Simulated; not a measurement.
# Y4O8Cu4, PBE +U: a self-consistent calculation at fixed positions

Program: an electronic-structure code (development build), plane waves with its own PAW datasets. The cell matches entry 1531596 of the Crystallography Open Database, at 1.022 times its volume per atom.

## Input

Lengths are in Å, energies in eV and positions fractional. Keys for the starting density, mixing and convergence are left out.

```yaml
crystal:
  lattice:
    - [7.12996575, 0.0, 0.0]
    - [-1.78249144, 3.08736161, 0.0]
    - [0.0, 0.0, 11.48769315]
  atoms:
    - { symbol: "Y", position: [0.0, 0.0, 0.0], spin: 0.0 }
    - { symbol: "Y", position: [0.5, 0.0, 0.0], spin: 0.0 }
    - { symbol: "Y", position: [0.0, 0.0, 0.5], spin: 0.0 }
    - { symbol: "Y", position: [0.5, 0.0, 0.5], spin: 0.0 }
    - { symbol: O, position: [0.16665, 0.6667, 0.0905], spin: 0.0 }
    - { symbol: O, position: [0.66665, 0.6667, 0.0905], spin: 0.0 }
    - { symbol: O, position: [0.3333, 0.3333, 0.5905], spin: 0.0 }
    - { symbol: O, position: [0.8333, 0.3333, 0.5905], spin: 0.0 }
    - { symbol: O, position: [0.16665, 0.6667, 0.4095], spin: 0.0 }
    - { symbol: O, position: [0.66665, 0.6667, 0.4095], spin: 0.0 }
    - { symbol: O, position: [0.33335, 0.3334, 0.9095], spin: 0.0 }
    - { symbol: O, position: [0.83335, 0.3334, 0.9095], spin: 0.0 }
    - { symbol: Cu, position: [0.16665, 0.6667, 0.25], spin: 1.0 }
    - { symbol: Cu, position: [0.66665, 0.6667, 0.25], spin: -1.0 }
    - { symbol: Cu, position: [0.3333, 0.3333, 0.75], spin: 1.0 }
    - { symbol: Cu, position: [0.8333, 0.3333, 0.75], spin: -1.0 }
kpoints:
  mp_grid: { grid: [3, 6, 2], shift: [0.5, 0.0, 0.5] }
magnetization:
  spin_polarized: true
scf:
  occupations: { method: fermi_dirac }
hamiltonian:
  pseudopotentials: { kind: paw }
  xc: pbe
  hubbard:
    projectors: all-electron-ortho-atomic
    sites: [{ species: Cu, l: d, u: 4.54, j: 0.81 }]
total_charge: 1
basis:
  ecutwfc: 420
```

## Result

- Free energy: -46458.6664 eV per cell, -2903.6667 eV per atom (its zero depends on the PAW datasets)
- Energy extrapolated to zero smearing: -46458.5724 eV per cell
- Valence electrons: 167
- k-points at the start of the run: 18
- Spin: collinear
- Total spin moment of the cell: about -0.9 μB

Electrons near each atom are the smooth valence density's integral over a sphere (radii in Å: Y 1.40, O 0.95, Cu 1.40). The spheres may overlap, only waves up to 11 Å⁻¹ are summed, and the values aren't ionic charges. The spin moments are the program's own, from other spheres that don't overlap.

| Atom | Electrons | Spin moment, μB |
|---|---|---|
| Y 1 | 8.93 | 0.00 |
| Y 2 | 8.93 | 0.00 |
| Y 3 | 8.93 | 0.00 |
| Y 4 | 8.93 | 0.00 |
| O 5 | 5.71 | -0.02 |
| O 6 | 5.71 | -0.02 |
| O 7 | 5.71 | -0.02 |
| O 8 | 5.71 | -0.02 |
| O 9 | 5.71 | -0.02 |
| O 10 | 5.71 | -0.02 |
| O 11 | 5.71 | -0.02 |
| O 12 | 5.71 | -0.02 |
| Cu 13 | 18.90 | -0.16 |
| Cu 14 | 18.90 | -0.16 |
| Cu 15 | 18.90 | -0.16 |
| Cu 16 | 18.90 | -0.16 |

Long-wave Fourier components of the smooth valence density, as its integral over the cell times exp(-iG·r), in electrons:

| h k l | d, Å | Re | Im |
|---|---|---|---|
| 0 0 2 | 5.744 | -16.6 | 0.00 |
| 2 -1 0 | 3.087 | -26.3 | -0.02 |
| 2 0 0 | 3.087 | -26.3 | -0.01 |
| 0 1 0 | 3.087 | -26.3 | 0.00 |
| 2 -1 1 | 2.982 | 67.0 | 0.02 |
| 2 -1 -1 | 2.982 | -67.0 | -0.02 |
| 2 0 1 | 2.982 | -66.9 | -0.02 |
| 2 0 -1 | 2.982 | 67.0 | 0.02 |
| 0 1 1 | 2.982 | 67.0 | 0.00 |
| 0 1 -1 | 2.982 | -67.0 | 0.01 |
| 0 0 4 | 2.872 | 54.6 | 0.00 |
| 2 -1 2 | 2.719 | 39.4 | 0.01 |
| 2 -1 -2 | 2.719 | 39.4 | 0.01 |
| 2 0 2 | 2.719 | 39.4 | 0.01 |

This state isn't known to be the ground state.
